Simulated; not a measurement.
# Se4In2Cd, r2SCAN: a self-consistent calculation at fixed positions

Program: an electronic-structure code (development build), plane waves with its own PAW datasets. The cell is a known structure type with other elements put in, at an estimated volume. It was generated, and needn't be a real material.

## Input

Lengths are in Å, energies in eV and positions fractional. Keys for the starting density, mixing and convergence are left out.

```yaml
crystal:
  lattice:
    - [0.0, 5.822953, 0.0]
    - [5.822953, 0.0, 0.0]
    - [2.911477, 2.911477, -5.821934]
  atoms:
    - { symbol: Se, position: [0.35, 0.39, 0.74] }
    - { symbol: Se, position: [0.61, 0.09, 0.26] }
    - { symbol: Se, position: [0.91, 0.87, 0.74] }
    - { symbol: Se, position: [0.13, 0.65, 0.26] }
    - { symbol: In, position: [0.75, 0.25, 0.5] }
    - { symbol: Cd, position: [0.0, 0.0, 0.0] }
    - { symbol: In, position: [0.5, 0.5, 0.0] }
kpoints:
  mp_grid: { grid: [4, 4, 3], shift: [0.0, 0.0, 0.5] }
magnetization:
  spin_polarized: false
scf:
  occupations: { method: fermi_dirac, width: 0.0397 }
  lower_state_search: "off"
hamiltonian:
  pseudopotentials: { kind: paw }
  xc: r2scan
basis:
  ecutwfc: 500
```

## Result

- Free energy: -41409.0641 eV per cell, -5915.5806 eV per atom (its zero depends on the PAW datasets)
- Energy extrapolated to zero smearing: -41409.0641 eV per cell
- Valence electrons: 110
- k-points at the start of the run: 26
- Spin: not polarised

Electrons near each atom are the smooth valence density's integral over a sphere (radii in Å: Se 1.40, In 1.40, Cd 1.40). The spheres may overlap, only waves up to 11 Å⁻¹ are summed, and the values aren't ionic charges.

| Atom | Electrons |
|---|---|
| Se 1 | 15.10 |
| Se 2 | 15.10 |
| Se 3 | 15.10 |
| Se 4 | 15.10 |
| In 5 | 11.42 |
| Cd 6 | 18.98 |
| In 7 | 11.42 |

Long-wave Fourier components of the smooth valence density, as the integral over the cell of the density times exp(-iG·r), in electrons:

| h k l | d, Å | Re | Im |
|---|---|---|---|
| 0 0 1 | 5.822 | 14.0 | 0.00 |
| 0 1 0 | 5.208 | 9.13 | -5.29 |
| 1 0 0 | 5.208 | 9.13 | 5.29 |
| 0 1 1 | 5.208 | 9.13 | 5.29 |
| 1 0 1 | 5.208 | 9.13 | -5.29 |
| 1 -1 0 | 4.117 | 15.2 | 0.00 |
| 1 1 1 | 4.117 | 15.2 | 0.00 |
| 1 1 0 | 3.362 | 30.9 | 45.8 |
| 1 -1 1 | 3.362 | 30.9 | 45.8 |
| 1 -1 -1 | 3.362 | 30.9 | -45.8 |
| 1 1 2 | 3.362 | 30.9 | -45.8 |
| 0 1 -1 | 3.230 | 3.96 | 11.5 |
| 1 0 -1 | 3.230 | 3.96 | -11.5 |
| 0 1 2 | 3.230 | 3.96 | -11.5 |

This state isn't known to be the ground state.
